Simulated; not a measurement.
# Er2Ge2, r2SCAN: a self-consistent calculation at fixed positions

Program: an electronic-structure code (development build), plane waves with its own PAW datasets. The cell is a known structure type with other elements put in, at an estimated volume. It was generated, and needn't be a real material.

## Input

Lengths are in Å, energies in eV and positions fractional. Keys for the starting density, mixing and convergence are left out.

```yaml
crystal:
  lattice:
    - [2.8178132, 5.6356264, 2.8178132]
    - [2.8178132, 0.0, 2.8178132]
    - [-2.8178132, 0.0, 2.8178132]
  atoms:
    - { symbol: Er, position: [0.0, 0.0, 0.0], spin: 3.0 }
    - { symbol: Er, position: [0.5, 0.0, 0.5], spin: 3.0 }
    - { symbol: Ge, position: [0.0, 0.5, 0.5] }
    - { symbol: Ge, position: [0.5, 0.5, 0.0] }
kpoints:
  mp_grid: { grid: [3, 6, 5], shift: [0.5, 0.0, 0.0] }
magnetization:
  spin_polarized: true
scf:
  occupations: { method: fermi_dirac }
hamiltonian:
  pseudopotentials: { kind: paw }
  xc: r2scan
basis:
  ecutwfc: 500
```

## Result

- Free energy: -32807.7337 eV per cell, -8201.9334 eV per atom (its zero depends on the PAW datasets)
- Energy extrapolated to zero smearing: -32807.6853 eV per cell
- Valence electrons: 72
- k-points at the start of the run: 46 (the crystal's symmetry wasn't imposed)
- Spin: collinear
- Total spin moment of the cell: about 6.1 μB

Electrons near each atom are the smooth valence density's integral over a sphere (radii in Å: Er 1.40, Ge 1.40). The spheres may overlap, only waves up to 11 Å⁻¹ are summed, and the values aren't ionic charges. The spin moments are the program's own, from other spheres that don't overlap.

| Atom | Electrons | Spin moment, μB |
|---|---|---|
| Er 1 | 19.92 | 3.00 |
| Er 2 | 19.92 | 3.00 |
| Ge 3 | 13.10 | -0.01 |
| Ge 4 | 13.10 | -0.01 |

Long-wave Fourier components of the smooth valence density, as the integral over the cell of the density times exp(-iG·r), in electrons:

| h k l | d, Å | Re | Im |
|---|---|---|---|
| 0 1 0 | 3.254 | 9.82 | 0.00 |
| 1 0 1 | 3.254 | 9.84 | 0.00 |
| 1 0 -1 | 3.254 | 9.85 | 0.00 |
| 2 1 0 | 3.254 | 9.82 | 0.00 |
| 1 1 1 | 2.818 | 46.1 | 0.00 |
| 1 1 -1 | 2.818 | 46.2 | 0.00 |
| 2 0 0 | 2.818 | 46.1 | 0.00 |
| 2 2 0 | 1.992 | 34.6 | 0.00 |
| 0 0 2 | 1.992 | 34.6 | 0.00 |
| 1 -1 1 | 1.992 | 34.6 | 0.00 |
| 1 -1 -1 | 1.992 | 34.6 | 0.00 |
| 3 1 1 | 1.992 | 34.6 | 0.00 |
| 3 1 -1 | 1.992 | 34.6 | 0.00 |
| 1 2 -1 | 1.699 | 3.75 | 0.00 |

This state isn't known to be the ground state. An open f shell has many self-consistent states, and a run often ends in a higher one.
